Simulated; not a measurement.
# BaVO3, ωPBEh: a self-consistent calculation at fixed positions

Program: an electronic-structure code (development build), plane waves with its own PAW datasets. The cell is a known structure type with other elements put in, then strained and with its atoms displaced. It was generated, and needn't be a real material.

## Input

Lengths are in Å, energies in eV and positions fractional. Keys for the starting density, mixing and convergence are left out.

```yaml
crystal:
  lattice:
    - [3.795061, -0.123276, -0.01886]
    - [-0.123276, 4.128428, -0.035178]
    - [-0.018946, -0.035338, 4.064324]
  atoms:
    - { symbol: Ba, position: [0.015862, 0.996228, 0.941721] }
    - { symbol: V, position: [0.50909, 0.489396, 0.530104] }
    - { symbol: O, position: [0.518231, 0.477844, 0.988011] }
    - { symbol: O, position: [0.555266, 0.95752, 0.521682] }
    - { symbol: O, position: [0.977521, 0.491514, 0.483796] }
kpoints:
  mp_grid: { grid: [3, 3, 3], shift: [0, 0, 0] }
magnetization:
  spin_polarized: false
scf:
  occupations: { method: cold, width: 0.0119 }
hamiltonian:
  pseudopotentials: { kind: paw }
  xc: wpbeh
basis:
  ecutwfc: 420
```

## Result

The hybrid ran on the mesh above. Its free energy and density were then corrected to a 5×5×5 mesh, by adding the change that a PBE run showed between the two meshes.

- Free energy: -10569.2869 eV per cell, -2113.8574 eV per atom (its zero depends on the PAW datasets)
- Valence electrons: 41
- k-points at the start of the run: 14
- Spin: not polarised

Electrons near each atom are the smooth valence density's integral over a sphere (radii in Å: Ba 1.40, V 1.40, O 0.95). The spheres may overlap, only waves up to 11 Å⁻¹ are summed, and the values aren't ionic charges.

| Atom | Electrons |
|---|---|
| Ba 1 | 7.47 |
| V 2 | 13.14 |
| O 3 | 5.71 |
| O 4 | 5.72 |
| O 5 | 5.76 |

Long-wave Fourier components of the smooth valence density, as its integral over the cell times exp(-iG·r), in electrons:

| h k l | d, Å | Re | Im |
|---|---|---|---|
| 0 1 0 | 4.122 | -9.60 | -0.11 |
| 0 0 1 | 4.064 | -9.68 | 4.35 |
| 1 0 0 | 3.789 | -9.27 | 3.10 |
| 0 1 -1 | 2.920 | 6.66 | -1.31 |
| 1 -1 0 | 2.881 | 7.24 | -0.31 |
| 0 1 1 | 2.869 | 6.38 | -0.67 |
| 1 0 -1 | 2.786 | 6.00 | -0.56 |
| 1 0 1 | 2.757 | 5.59 | -4.01 |
| 1 1 0 | 2.707 | 6.14 | -0.56 |
| 1 -1 1 | 2.355 | 5.52 | 0.04 |
| 1 -1 -1 | 2.345 | 5.49 | -4.30 |
| 1 1 -1 | 2.273 | 5.87 | -1.63 |
| 1 1 1 | 2.233 | 5.53 | 2.25 |
| 0 2 0 | 2.061 | 15.7 | 3.65 |

This state isn't known to be the ground state.
